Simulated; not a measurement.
# F2Rb2O2Pd, LDA with spin-orbit coupling: a self-consistent calculation at fixed positions

Program: an electronic-structure code (development build), plane waves with its own PAW datasets. The cell is a known structure type with other elements put in, then strained and with its atoms displaced. It was generated, and needn't be a real material.

## Input

Lengths are in Å, energies in eV and positions fractional. Keys for the starting density, mixing and convergence are left out.

```yaml
crystal:
  lattice:
    - [-0.006437, 4.305566, -0.02523]
    - [4.302878, -0.006437, -0.016175]
    - [2.17566, 2.192365, -7.238929]
  atoms:
    - { symbol: F, position: [0.726812, 0.240056, 0.50219] }
    - { symbol: F, position: [0.271773, 0.753516, 0.500237] }
    - { symbol: Rb, position: [0.372804, 0.371729, 0.266678] }
    - { symbol: Rb, position: [0.620765, 0.635286, 0.731799] }
    - { symbol: O, position: [0.496979, 0.983459, 0.01834] }
    - { symbol: O, position: [0.996005, 0.473321, 0.006588] }
    - { symbol: Pd, position: [0.997106, 0.999903, 0.999611], spin: 1, spin_axis: [0.27644, 0.27856, -0.91977] }
kpoints:
  mp_grid: { grid: [5, 5, 3], shift: [0.5, 0.0, 0.0] }
magnetization:
  noncollinear: true
  spin_orbit: true
scf:
  occupations: { method: fermi_dirac }
hamiltonian:
  pseudopotentials: { kind: paw_fr }
  xc: lda
basis:
  ecutwfc: 420
```

## Result

- Free energy: -15883.6352 eV per cell, -2269.0907 eV per atom (its zero depends on the PAW datasets)
- Energy extrapolated to zero smearing: -15883.5241 eV per cell
- Valence electrons: 62
- k-points at the start of the run: 75
- Spin: spinor wavefunctions
- Total spin moment of the cell: about (0.3, -0.1, -2.3) μB

Electrons near each atom are the smooth valence density's integral over a sphere (radii in Å: F 0.96, Rb 1.40, O 0.95, Pd 1.40). The spheres may overlap, only waves up to 11 Å⁻¹ are summed, and the values aren't ionic charges. The spin moments are the program's own, under a smooth weight round each atom that overlaps its neighbours', so an atom can show some of a neighbour's spin and they needn't add up to the total.

| Atom | Electrons | Spin moment (x, y, z), μB |
|---|---|---|
| F 1 | 6.54 | 0.03, -0.01, -0.27 |
| F 2 | 6.54 | 0.03, -0.01, -0.28 |
| Rb 3 | 7.50 | 0.00, 0.00, -0.02 |
| Rb 4 | 7.49 | 0.00, 0.00, -0.01 |
| O 5 | 5.39 | 0.07, -0.01, -0.55 |
| O 6 | 5.40 | 0.06, -0.01, -0.54 |
| Pd 7 | 16.98 | 0.06, -0.01, -0.52 |

Long-wave Fourier components of the smooth valence density, as its integral over the cell times exp(-iG·r), in electrons:

| h k l | d, Å | Re | Im |
|---|---|---|---|
| 0 0 1 | 7.218 | 12.4 | -0.78 |
| 1 0 1 | 4.139 | 8.36 | 0.52 |
| 0 1 1 | 4.132 | 5.80 | -0.54 |
| 0 1 0 | 4.115 | 6.57 | -0.15 |
| 1 0 0 | 4.112 | 3.84 | 0.11 |
| 0 0 2 | 3.609 | 24.4 | -1.72 |
| 1 0 2 | 3.228 | 18.4 | 1.23 |
| 0 1 2 | 3.220 | 19.8 | -0.99 |
| 0 1 -1 | 3.195 | 18.7 | -0.19 |
| 1 0 -1 | 3.190 | 20.6 | 0.00 |
| 1 -1 0 | 3.048 | 0.34 | 1.76 |
| 1 1 1 | 3.039 | 0.41 | -0.62 |
| 1 1 2 | 2.814 | 11.7 | 0.33 |
| 1 -1 1 | 2.811 | 12.0 | 1.53 |

This state isn't known to be the ground state.
